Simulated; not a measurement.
# B2P2, BLYP: a self-consistent calculation at fixed positions

Program: an electronic-structure code (development build), plane waves with its own PAW datasets. The cell is disordered. It was generated, and needn't be a real material.

## Input

Lengths are in Å, energies in eV and positions fractional. Keys for the starting density, mixing and convergence are left out.

```yaml
crystal:
  lattice:
    - [3.9627, 0.798897, -0.698912]
    - [0.013837, 3.492653, -0.226147]
    - [-0.1258, 0.749245, 3.700712]
  atoms:
    - { symbol: B, position: [0.831049, 0.062425, 0.627887] }
    - { symbol: B, position: [0.404898, 0.765252, 0.548511] }
    - { symbol: P, position: [0.913939, 0.578258, 0.201444] }
    - { symbol: P, position: [0.452824, 0.215903, 0.029285] }
kpoints:
  mp_grid: { grid: [5, 5, 5], shift: [0.0, 0.0, 0.5] }
magnetization:
  spin_polarized: false
scf:
  occupations: { method: fermi_dirac }
  lower_state_search: "off"
hamiltonian:
  pseudopotentials: { kind: paw }
  xc: blyp
basis:
  ecutwfc: 420
```

## Result

- Free energy: -1825.5638 eV per cell, -456.3910 eV per atom (its zero depends on the PAW datasets)
- Energy extrapolated to zero smearing: -1825.5335 eV per cell
- Valence electrons: 16
- k-points at the start of the run: 63
- Spin: not polarised

Electrons near each atom are the smooth valence density's integral over a sphere (radii in Å: B 1.15, P 1.39). The spheres may overlap, only waves up to 11 Å⁻¹ are summed, and the values aren't ionic charges.

| Atom | Electrons |
|---|---|
| B 1 | 2.39 |
| B 2 | 2.34 |
| P 3 | 4.41 |
| P 4 | 4.47 |

Long-wave Fourier components of the smooth valence density, as its integral over the cell times exp(-iG·r), in electrons:

| h k l | d, Å | Re | Im |
|---|---|---|---|
| 1 0 0 | 3.935 | -0.87 | 1.16 |
| 0 0 1 | 3.672 | 0.36 | -1.03 |
| 0 1 0 | 3.370 | 0.13 | -0.14 |
| 1 0 -1 | 2.991 | -0.76 | 0.65 |
| 1 1 0 | 2.923 | -0.87 | 1.04 |
| 0 1 1 | 2.731 | -0.53 | 0.00 |
| 1 0 1 | 2.457 | -0.27 | -0.73 |
| 1 -1 0 | 2.305 | -0.72 | -0.13 |
| 1 1 1 | 2.294 | -1.33 | 2.17 |
| 0 1 -1 | 2.292 | -0.72 | -2.12 |
| 1 1 -1 | 2.280 | -1.18 | -0.36 |
| 1 -1 -1 | 2.196 | 1.46 | -1.85 |
| 2 0 0 | 1.968 | 0.29 | 1.08 |
| 2 1 0 | 1.906 | -0.34 | 0.17 |

This state isn't known to be the ground state.
